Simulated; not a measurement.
# Zr4Ru8, a composed functional: a self-consistent calculation at fixed positions

Program: an electronic-structure code (development build), plane waves with its own PAW datasets. The cell is a slab in vacuum. It was generated, and needn't be a real material.

## Input

Lengths are in Å, energies in eV and positions fractional. Keys for the starting density, mixing and convergence are left out.

```yaml
crystal:
  lattice:
    - [5.190431, 0.0, 0.0]
    - [-2.623235, 9.654466, 0.0]
    - [0.0, 0.0, 12.227607]
  atoms:
    - { symbol: Zr, position: [0.439876, 0.182602, 0.207599] }
    - { symbol: Zr, position: [0.135172, 0.652013, 0.145242] }
    - { symbol: Zr, position: [0.565048, 0.494735, 0.073528] }
    - { symbol: Zr, position: [0.322872, 0.965407, 0.035735] }
    - { symbol: Ru, position: [0.300443, 0.442109, 0.310335] }
    - { symbol: Ru, position: [0.529233, 0.910451, 0.252317] }
    - { symbol: Ru, position: [0.991067, 0.336299, 0.146937] }
    - { symbol: Ru, position: [0.01162, 0.898234, 0.244445] }
    - { symbol: Ru, position: [0.804919, 0.452871, 0.304348] }
    - { symbol: Ru, position: [0.706794, 0.794188, 0.097898] }
    - { symbol: Ru, position: [0.847443, 0.05952, 0.119416] }
    - { symbol: Ru, position: [0.676582, 0.682657, 0.276346] }
kpoints:
  mp_grid: { grid: [4, 2, 1], shift: [0.0, 0.5, 0.0] }
magnetization:
  spin_polarized: false
scf:
  occupations: { method: methfessel_paxton, width: 0.1206 }
  lower_state_search: "off"
hamiltonian:
  pseudopotentials: { kind: paw }
  xc: { exchange: r2scan, correlation: pbe }
basis:
  ecutwfc: 500
```

## Result

- Free energy: -63883.4329 eV per cell, -5323.6194 eV per atom (its zero depends on the PAW datasets)
- Energy extrapolated to zero smearing: -63883.4383 eV per cell
- Valence electrons: 176
- k-points at the start of the run: 4
- Spin: not polarised

Electrons near each atom are the smooth valence density's integral over a sphere (radii in Å: Zr 1.40, Ru 1.40). The spheres may overlap, only waves up to 11 Å⁻¹ are summed, and the values aren't ionic charges.

| Atom | Electrons |
|---|---|
| Zr 1 | 9.81 |
| Zr 2 | 9.84 |
| Zr 3 | 9.78 |
| Zr 4 | 9.85 |
| Ru 5 | 14.98 |
| Ru 6 | 15.25 |
| Ru 7 | 14.97 |
| Ru 8 | 15.35 |
| Ru 9 | 15.07 |
| Ru 10 | 15.35 |
| Ru 11 | 15.17 |
| Ru 12 | 15.28 |

Long-wave Fourier components of the smooth valence density, as its integral over the cell times exp(-iG·r), in electrons:

| h k l | d, Å | Re | Im |
|---|---|---|---|
| 0 0 1 | 12.228 | 51.3 | -135 |
| 0 1 0 | 9.655 | -1.56 | 18.2 |
| 0 1 1 | 7.577 | 31.0 | 11.1 |
| 0 1 -1 | 7.577 | 4.46 | 0.81 |
| 0 0 2 | 6.114 | -56.7 | -45.4 |
| 0 1 2 | 5.165 | 8.92 | -27.7 |
| 0 1 -2 | 5.165 | 5.10 | 15.4 |
| 1 -1 0 | 5.016 | 13.8 | 10.9 |
| 1 0 0 | 5.009 | -2.21 | 23.1 |
| 0 2 0 | 4.827 | 21.1 | 29.2 |
| 1 -1 1 | 4.641 | 10.0 | -3.00 |
| 1 -1 -1 | 4.641 | -7.82 | 18.7 |
| 1 0 1 | 4.635 | 21.9 | 7.17 |
| 1 0 -1 | 4.635 | -16.4 | 8.17 |

This state isn't known to be the ground state.
